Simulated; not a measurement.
# Mo2S4HfC, r2SCAN: a self-consistent calculation at fixed positions

Program: an electronic-structure code (development build), plane waves with its own PAW datasets. The cell is a stack of two films. It was generated, and needn't be a real material.

## Input

Lengths are in Å, energies in eV and positions fractional. Keys for the starting density, mixing and convergence are left out.

```yaml
crystal:
  lattice:
    - [3.306174, 0.007324, 0.005882]
    - [1.646744, -2.762781, -0.07291]
    - [0.028612, 0.426064, 15.44055]
  atoms:
    - { symbol: Mo, position: [0.778343, 0.540359, 0.201031] }
    - { symbol: Mo, position: [0.453435, 0.209296, 0.599576] }
    - { symbol: S, position: [0.125248, 0.844904, 0.097372] }
    - { symbol: S, position: [0.80719, 0.51024, 0.496338] }
    - { symbol: S, position: [0.1203, 0.862392, 0.297589] }
    - { symbol: S, position: [0.790549, 0.509293, 0.703446] }
    - { symbol: Hf, position: [0.798701, 0.879146, 0.932291] }
    - { symbol: C, position: [0.087314, 0.249974, 0.851645] }
kpoints:
  mp_grid: { grid: [6, 6, 2], shift: [0.5, 0.0, 0.5] }
magnetization:
  spin_polarized: false
scf:
  occupations: { method: fermi_dirac }
  lower_state_search: "off"
hamiltonian:
  pseudopotentials: { kind: paw }
  xc: r2scan
basis:
  ecutwfc: 500
```

## Result

- Free energy: -29545.9624 eV per cell, -3693.2453 eV per atom (its zero depends on the PAW datasets)
- Energy extrapolated to zero smearing: -29545.9042 eV per cell
- Valence electrons: 82
- k-points at the start of the run: 36
- Spin: not polarised

Electrons near each atom are the smooth valence density's integral over a sphere (radii in Å: Mo 1.40, S 1.32, Hf 1.40, C 1.06). The spheres may overlap, only waves up to 11 Å⁻¹ are summed, and the values aren't ionic charges.

| Atom | Electrons |
|---|---|
| Mo 1 | 12.83 |
| Mo 2 | 12.70 |
| S 3 | 5.52 |
| S 4 | 5.40 |
| S 5 | 5.50 |
| S 6 | 5.38 |
| Hf 7 | 24.19 |
| C 8 | 3.61 |

Long-wave Fourier components of the smooth valence density, as its integral over the cell times exp(-iG·r), in electrons:

| h k l | d, Å | Re | Im |
|---|---|---|---|
| 0 0 1 | 15.423 | 14.2 | 5.25 |
| 0 0 2 | 7.712 | 6.78 | -2.07 |
| 0 0 3 | 5.141 | -1.11 | 35.0 |
| 0 0 4 | 3.856 | -6.13 | 19.5 |
| 0 0 5 | 3.085 | -4.69 | 11.9 |
| 1 0 0 | 2.843 | 6.20 | 21.1 |
| 1 1 0 | 2.832 | -12.2 | 9.07 |
| 1 0 1 | 2.811 | 9.33 | 10.2 |
| 1 1 -1 | 2.798 | 9.05 | 15.9 |
| 1 0 -1 | 2.780 | 13.6 | 17.4 |
| 1 1 1 | 2.773 | -14.7 | 1.29 |
| 0 1 0 | 2.763 | 5.11 | 7.95 |
| 0 1 -1 | 2.746 | 5.58 | 7.52 |
| 1 0 2 | 2.695 | -8.75 | 15.4 |

This state isn't known to be the ground state.
